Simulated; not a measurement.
# VN, PBE +U: a self-consistent calculation at fixed positions

Program: an electronic-structure code (development build), plane waves with its own PAW datasets. The cell is a known structure type with other elements put in, at an estimated volume. It was generated, and needn't be a real material.

## Input

Lengths are in Å, energies in eV and positions fractional. Keys for the starting density, mixing and convergence are left out.

```yaml
crystal:
  lattice:
    - [0.0, 2.16627593, 2.16627593]
    - [2.16627593, 0.0, 2.16627593]
    - [2.16627593, 2.16627593, 0.0]
  atoms:
    - { symbol: V, position: [0.0, 0.0, 0.0], spin: 2.0 }
    - { symbol: "N", position: [0.5, 0.5, 0.5] }
kpoints:
  mp_grid: { grid: [7, 7, 7], shift: [0.0, 0.0, 0.0] }
magnetization:
  spin_polarized: true
scf:
  occupations: { method: fermi_dirac }
hamiltonian:
  pseudopotentials: { kind: paw }
  xc: pbe
  hubbard:
    projectors: all-electron-ortho-atomic
    sites: [{ species: V, l: d, u_eff: 2.55 }]
basis:
  ecutwfc: 420
```

## Result

- Free energy: -3295.7574 eV per cell, -1647.8787 eV per atom (its zero depends on the PAW datasets)
- Energy extrapolated to zero smearing: -3295.7491 eV per cell
- Valence electrons: 18
- k-points at the start of the run: 172 (the crystal's symmetry wasn't imposed)
- Spin: collinear
- Total spin moment of the cell: about 1.9 μB

Electrons near each atom are the smooth valence density's integral over a sphere (radii in Å: V 1.40, N 1.02). The spheres may overlap, only waves up to 11 Å⁻¹ are summed, and the values aren't ionic charges. The spin moments are the program's own, from other spheres that don't overlap.

| Atom | Electrons | Spin moment, μB |
|---|---|---|
| V 1 | 12.40 | 1.61 |
| N 2 | 4.95 | -0.04 |

Eigenvalues of the Hubbard occupation matrices (spin up; spin down):

- V 1 3d: 0.22 0.30 0.30 0.95 0.95; 0.09 0.09 0.11 0.23 0.23

Long-wave Fourier components of the smooth valence density, as its integral over the cell times exp(-iG·r), in electrons:

| h k l | d, Å | Re | Im |
|---|---|---|---|
| 0 0 1 | 2.501 | 4.28 | 0.00 |
| 0 1 0 | 2.501 | 4.33 | 0.00 |
| 1 0 0 | 2.501 | 4.28 | 0.00 |
| 1 1 1 | 2.501 | 4.28 | 0.00 |
| 0 1 1 | 2.166 | 8.63 | 0.00 |
| 1 0 1 | 2.166 | 8.63 | 0.00 |
| 1 1 0 | 2.166 | 8.63 | 0.00 |
| 0 1 -1 | 1.532 | 5.08 | 0.00 |
| 1 0 -1 | 1.532 | 4.90 | 0.00 |
| 1 1 2 | 1.532 | 4.90 | 0.00 |
| 1 2 1 | 1.532 | 5.08 | 0.00 |
| 1 -1 0 | 1.532 | 5.08 | 0.00 |
| 2 1 1 | 1.532 | 4.90 | 0.00 |
| 0 1 2 | 1.306 | 2.10 | 0.00 |

This state isn't known to be the ground state.
